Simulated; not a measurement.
# TaGa2, PBE: a self-consistent calculation at fixed positions

Program: an electronic-structure code (development build), plane waves with its own PAW datasets. The cell is a known structure type with other elements put in, at an estimated volume. It was generated, and needn't be a real material.

## Input

Lengths are in Å, energies in eV and positions fractional. Keys for the starting density, mixing and convergence are left out.

```yaml
crystal:
  lattice:
    - [3.782847, 0.0, 0.0]
    - [-1.891423, 3.276046, 0.0]
    - [0.0, 0.0, 4.012669]
  atoms:
    - { symbol: Ta, position: [0.0, 0.0, 0.0] }
    - { symbol: Ga, position: [0.3333, 0.6667, 0.5] }
    - { symbol: Ga, position: [0.6666, 0.3333, 0.5] }
kpoints:
  mp_grid: { grid: [6, 6, 5], shift: [0.0, 0.0, 0.0] }
magnetization:
  spin_polarized: false
scf:
  occupations: { method: gaussian, width: 0.0127 }
  lower_state_search: "off"
hamiltonian:
  pseudopotentials: { kind: paw }
  xc: pbe
basis:
  ecutwfc: 420
```

## Result

- Free energy: -17496.4252 eV per cell, -5832.1417 eV per atom (its zero depends on the PAW datasets)
- Energy extrapolated to zero smearing: -17496.4249 eV per cell
- Valence electrons: 39
- k-points at the start of the run: 39
- Spin: not polarised

Electrons near each atom are the smooth valence density's integral over a sphere (radii in Å: Ta 1.40, Ga 1.40). The spheres may overlap, only waves up to 11 Å⁻¹ are summed, and the values aren't ionic charges.

| Atom | Electrons |
|---|---|
| Ta 1 | 10.93 |
| Ga 2 | 12.83 |
| Ga 3 | 12.83 |

Long-wave Fourier components of the smooth valence density, as its integral over the cell times exp(-iG·r), in electrons:

| h k l | d, Å | Re | Im |
|---|---|---|---|
| 0 0 1 | 4.013 | -12.2 | 0.00 |
| 0 1 0 | 3.276 | -2.38 | 0.00 |
| 1 -1 0 | 3.276 | -2.38 | 0.00 |
| 1 0 0 | 3.276 | -2.38 | 0.00 |
| 0 1 1 | 2.538 | 13.4 | 0.00 |
| 0 1 -1 | 2.538 | 13.4 | 0.00 |
| 1 -1 1 | 2.538 | 13.4 | 0.00 |
| 1 -1 -1 | 2.538 | 13.4 | 0.00 |
| 1 0 1 | 2.538 | 13.4 | 0.00 |
| 1 0 -1 | 2.538 | 13.4 | 0.00 |
| 0 0 2 | 2.006 | 17.3 | 0.00 |
| 1 -2 0 | 1.891 | 16.2 | 0.00 |
| 1 1 0 | 1.891 | 16.2 | 0.00 |
| 2 -1 0 | 1.891 | 16.2 | 0.01 |

This state isn't known to be the ground state.
